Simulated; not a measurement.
# Tl2CdSnBa4, a composed functional: a self-consistent calculation at fixed positions

Program: an electronic-structure code (development build), plane waves with its own PAW datasets. The cell is a known structure type with other elements put in, at an estimated volume. It was generated, and needn't be a real material.

## Input

Lengths are in Å, energies in eV and positions fractional. Keys for the starting density, mixing and convergence are left out.

```yaml
crystal:
  lattice:
    - [-4.285572, 4.285572, 3.671145]
    - [4.285572, -4.285572, 3.671145]
    - [4.285572, 4.285572, -3.671145]
  atoms:
    - { symbol: Tl, position: [0.5, 0.0, 0.5] }
    - { symbol: Tl, position: [0.0, 0.5, 0.5] }
    - { symbol: Cd, position: [0.5, 0.5, 0.0] }
    - { symbol: Sn, position: [0.0, 0.0, 0.0] }
    - { symbol: Ba, position: [0.42166, 0.42166, 0.36418] }
    - { symbol: Ba, position: [0.57834, 0.94252, 0.0] }
    - { symbol: Ba, position: [0.05748, 0.05748, 0.63582] }
    - { symbol: Ba, position: [0.94252, 0.57834, 0.0] }
kpoints:
  mp_grid: { grid: [2, 2, 2], shift: [0, 0, 0] }
magnetization:
  spin_polarized: false
scf:
  occupations: { method: gaussian, width: 0.0683 }
hamiltonian:
  pseudopotentials: { kind: paw }
  xc: { preset: r2scan0, exx: 0.321 }
basis:
  ecutwfc: 500
```

## Result

The hybrid ran on the mesh above. Its free energy and density were then corrected to a 3×3×3 mesh, by adding the change that an r2SCAN run showed between the two meshes.

- Free energy: -61073.8012 eV per cell, -7634.2251 eV per atom (its zero depends on the PAW datasets)
- Valence electrons: 100
- k-points at the start of the run: 4
- Spin: not polarised

Electrons near each atom are the smooth valence density's integral over a sphere (radii in Å: Tl 1.40, Cd 1.40, Sn 1.40, Ba 1.40). The spheres may overlap, only waves up to 11 Å⁻¹ are summed, and the values aren't ionic charges.

| Atom | Electrons |
|---|---|
| Tl 1 | 11.30 |
| Tl 2 | 11.30 |
| Cd 3 | 18.93 |
| Sn 4 | 12.66 |
| Ba 5 | 7.48 |
| Ba 6 | 7.48 |
| Ba 7 | 7.48 |
| Ba 8 | 7.48 |

Long-wave Fourier components of the smooth valence density, as its integral over the cell times exp(-iG·r), in electrons:

| h k l | d, Å | Re | Im |
|---|---|---|---|
| 0 0 1 | 6.061 | 13.3 | 0.00 |
| 1 -1 0 | 6.061 | 13.3 | 0.00 |
| 0 1 0 | 5.576 | -4.98 | 0.00 |
| 0 1 -1 | 5.576 | -4.98 | 0.00 |
| 1 0 0 | 5.576 | -4.98 | 0.00 |
| 1 0 -1 | 5.576 | -4.98 | 0.00 |
| 1 -1 1 | 4.286 | 30.9 | 0.00 |
| 1 -1 -1 | 4.286 | 30.9 | 0.00 |
| 1 1 -1 | 3.671 | 23.0 | 0.00 |
| 0 1 1 | 3.398 | -5.68 | 11.3 |
| 0 1 -2 | 3.398 | -5.68 | 11.3 |
| 1 0 1 | 3.398 | -5.68 | 11.3 |
| 1 0 -2 | 3.398 | -5.68 | 11.3 |
| 1 -2 0 | 3.398 | -5.68 | 11.3 |

This state isn't known to be the ground state.
